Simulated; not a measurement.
# Tl2Ho2, PBE: a self-consistent calculation at fixed positions

Program: an electronic-structure code (development build), plane waves with its own PAW datasets. The cell is strained, with displaced atoms. It was generated, and needn't be a real material.

## Input

Lengths are in Å, energies in eV and positions fractional. Keys for the starting density, mixing and convergence are left out.

```yaml
crystal:
  lattice:
    - [3.675771, 0.001148, -3.696993]
    - [-0.018447, 3.481525, -0.019595]
    - [3.605854, -0.038042, 3.627076]
  atoms:
    - { symbol: Tl, position: [0.001488, 0.517775, 0.515209] }
    - { symbol: Tl, position: [0.516401, 0.520419, 0.993766] }
    - { symbol: Ho, position: [0.008496, 0.991761, 0.9892] }
    - { symbol: Ho, position: [0.509622, 0.007982, 0.500949] }
kpoints:
  mp_grid: { grid: [4, 5, 4], shift: [0.5, 0.5, 0.0] }
magnetization:
  spin_polarized: true
scf:
  occupations: { method: fermi_dirac }
hamiltonian:
  pseudopotentials: { kind: paw }
  xc: pbe
basis:
  ecutwfc: 420
```

## Result

- Free energy: -45527.7707 eV per cell, -11381.9427 eV per atom (its zero depends on the PAW datasets)
- Energy extrapolated to zero smearing: -45527.6277 eV per cell
- Valence electrons: 68
- k-points at the start of the run: 40
- Spin: collinear
- Total spin moment of the cell: about 0.0 μB

Electrons near each atom are the smooth valence density's integral over a sphere (radii in Å: Tl 1.40, Ho 1.40). The spheres may overlap, only waves up to 11 Å⁻¹ are summed, and the values aren't ionic charges. The spin moments are the program's own, from other spheres that don't overlap.

| Atom | Electrons | Spin moment, μB |
|---|---|---|
| Tl 1 | 11.56 | 0.00 |
| Tl 2 | 11.56 | 0.00 |
| Ho 3 | 19.01 | -3.46 |
| Ho 4 | 19.00 | 3.46 |

Long-wave Fourier components of the smooth valence density, as its integral over the cell times exp(-iG·r), in electrons:

| h k l | d, Å | Re | Im |
|---|---|---|---|
| 1 0 0 | 5.213 | 0.06 | 1.10 |
| 0 0 1 | 5.114 | 0.00 | 2.68 |
| 1 0 -1 | 3.661 | 13.7 | -2.22 |
| 1 0 1 | 3.640 | 13.8 | 0.62 |
| 0 1 0 | 3.481 | 13.7 | 1.96 |
| 0 1 -1 | 2.898 | 0.10 | 1.36 |
| 1 1 0 | 2.896 | -0.05 | 0.73 |
| 1 -1 0 | 2.895 | -0.04 | -1.75 |
| 0 1 1 | 2.858 | -0.19 | 1.55 |
| 2 0 0 | 2.607 | 35.6 | -4.06 |
| 0 0 2 | 2.557 | 35.0 | 0.84 |
| 1 1 -1 | 2.537 | 34.7 | -3.71 |
| 1 -1 1 | 2.529 | 34.9 | -0.24 |
| 1 -1 -1 | 2.509 | 34.3 | -1.07 |

This state isn't known to be the ground state. An open f shell has many self-consistent states, and a run often ends in a higher one.
